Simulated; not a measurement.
# Fe3Sn, r2SCAN: a self-consistent calculation at fixed positions

Program: an electronic-structure code (development build), plane waves with its own PAW datasets. The cell matches entry 1523367 of the Crystallography Open Database, at 0.974 times its volume per atom.

## Input

Lengths are in Å, energies in eV and positions fractional. Keys for the starting density, mixing and convergence are left out.

```yaml
crystal:
  lattice:
    - [3.838733, 0.0, 0.0]
    - [0.0, 3.838733, 0.0]
    - [0.0, 0.0, 3.838733]
  atoms:
    - { symbol: Fe, position: [0.0, 0.5, 0.5] }
    - { symbol: Fe, position: [0.5, 0.0, 0.5] }
    - { symbol: Fe, position: [0.5, 0.5, 0.0] }
    - { symbol: Sn, position: [0.0, 0.0, 0.0] }
kpoints:
  mp_grid: { grid: [5, 5, 5], shift: [0.5, 0.5, 0.5] }
magnetization:
  spin_polarized: false
scf:
  occupations: { method: fermi_dirac }
  lower_state_search: "off"
hamiltonian:
  pseudopotentials: { kind: paw }
  xc: r2scan
basis:
  ecutwfc: 500
```

## Result

- Free energy: -19492.1881 eV per cell, -4873.0470 eV per atom (its zero depends on the PAW datasets)
- Energy extrapolated to zero smearing: -19491.9877 eV per cell
- Valence electrons: 62
- k-points at the start of the run: 10
- Spin: not polarised

Electrons near each atom are the smooth valence density's integral over a sphere (radii in Å: Fe 1.40, Sn 1.40). The spheres may overlap, only waves up to 11 Å⁻¹ are summed, and the values aren't ionic charges.

| Atom | Electrons |
|---|---|
| Fe 1 | 15.70 |
| Fe 2 | 15.70 |
| Fe 3 | 15.70 |
| Sn 4 | 12.54 |

Long-wave Fourier components of the smooth valence density, as the integral over the cell of the density times exp(-iG·r), in electrons:

| h k l | d, Å | Re | Im |
|---|---|---|---|
| 0 0 1 | 3.839 | -3.16 | 0.00 |
| 0 1 0 | 3.839 | -3.16 | 0.00 |
| 1 0 0 | 3.839 | -3.16 | 0.00 |
| 0 1 1 | 2.714 | -3.30 | 0.00 |
| 0 1 -1 | 2.714 | -3.30 | 0.00 |
| 1 0 1 | 2.714 | -3.30 | 0.00 |
| 1 0 -1 | 2.714 | -3.30 | 0.00 |
| 1 1 0 | 2.714 | -3.30 | 0.00 |
| 1 -1 0 | 2.714 | -3.30 | 0.00 |
| 1 1 1 | 2.216 | 33.5 | 0.00 |
| 1 1 -1 | 2.216 | 33.5 | 0.00 |
| 1 -1 1 | 2.216 | 33.5 | 0.00 |
| 1 -1 -1 | 2.216 | 33.5 | 0.00 |
| 0 0 2 | 1.919 | 29.0 | 0.00 |

This state isn't known to be the ground state. Spin polarisation was switched off, and a magnetic state may lie much lower.
